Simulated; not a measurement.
# Be8Se7, PBE: a self-consistent calculation at fixed positions

Program: an electronic-structure code (development build), plane waves with its own PAW datasets. The cell is a crystal's, with a point defect. It was generated, and needn't be a real material.

## Input

Lengths are in Å, energies in eV and positions fractional. Keys for the starting density, mixing and convergence are left out.

```yaml
crystal:
  lattice:
    - [-4.996213, -0.139369, -0.110726]
    - [-2.192649, 5.103667, 7.733434]
    - [2.582113, 5.115838, -2.456103]
  atoms:
    - { symbol: Be, position: [0.025001, 0.994225, 0.025205] }
    - { symbol: Be, position: [0.505002, 0.499762, 0.504673] }
    - { symbol: Be, position: [0.773105, 0.77325, 0.278213] }
    - { symbol: Be, position: [0.616771, 0.1395, 0.367544] }
    - { symbol: Be, position: [0.263489, 0.256117, 0.774371] }
    - { symbol: Be, position: [0.883561, 0.390558, 0.108411] }
    - { symbol: Be, position: [0.156655, 0.617562, 0.8905] }
    - { symbol: Be, position: [0.380438, 0.877953, 0.619091] }
    - { symbol: Se, position: [0.705894, 0.185385, 0.082368] }
    - { symbol: Se, position: [0.189572, 0.681557, 0.574568] }
    - { symbol: Se, position: [0.30098, 0.307525, 0.426652] }
    - { symbol: Se, position: [0.957062, 0.431651, 0.81648] }
    - { symbol: Se, position: [0.596446, 0.566372, 0.206749] }
    - { symbol: Se, position: [0.836818, 0.817202, 0.940785] }
    - { symbol: Se, position: [0.035969, 0.074625, 0.678721] }
kpoints:
  mp_grid: { grid: [4, 2, 3], shift: [0.5, 0.0, 0.5] }
magnetization:
  spin_polarized: false
scf:
  occupations: { method: fermi_dirac }
  lower_state_search: "off"
hamiltonian:
  pseudopotentials: { kind: paw }
  xc: pbe
basis:
  ecutwfc: 420
```

## Result

- Free energy: -39032.3711 eV per cell, -2602.1581 eV per atom (its zero depends on the PAW datasets)
- Energy extrapolated to zero smearing: -39032.3710 eV per cell
- Valence electrons: 128
- k-points at the start of the run: 12
- Spin: not polarised

Electrons near each atom are the smooth valence density's integral over a sphere (radii in Å: Be 1.31, Se 1.40). The spheres may overlap, only waves up to 11 Å⁻¹ are summed, and the values aren't ionic charges.

| Atom | Electrons |
|---|---|
| Be 1 | 1.93 |
| Be 2 | 2.14 |
| Be 3 | 1.87 |
| Be 4 | 2.22 |
| Be 5 | 2.25 |
| Be 6 | 2.38 |
| Be 7 | 2.27 |
| Be 8 | 1.68 |
| Se 9 | 15.32 |
| Se 10 | 15.34 |
| Se 11 | 15.31 |
| Se 12 | 15.41 |
| Se 13 | 15.29 |
| Se 14 | 15.27 |
| Se 15 | 15.24 |

Long-wave Fourier components of the smooth valence density, as its integral over the cell times exp(-iG·r), in electrons:

| h k l | d, Å | Re | Im |
|---|---|---|---|
| 0 1 0 | 9.264 | -13.7 | -7.60 |
| 0 0 1 | 5.592 | 3.73 | 9.95 |
| 0 1 1 | 5.071 | -0.39 | 13.0 |
| 0 2 0 | 4.632 | -11.0 | -11.1 |
| 1 0 -1 | 4.575 | -9.48 | 6.26 |
| 0 1 -1 | 4.546 | 10.9 | -7.38 |
| 1 0 0 | 4.397 | 18.5 | 6.89 |
| 1 1 0 | 4.382 | 8.48 | 9.08 |
| 1 1 -1 | 4.348 | -7.93 | 4.35 |
| 1 -1 -1 | 3.893 | -0.71 | 10.6 |
| 0 2 1 | 3.804 | -5.14 | 15.1 |
| 1 -1 0 | 3.660 | 11.7 | 3.63 |
| 1 2 0 | 3.633 | 6.11 | 14.2 |
| 1 2 -1 | 3.507 | -11.6 | 5.83 |

This state isn't known to be the ground state.
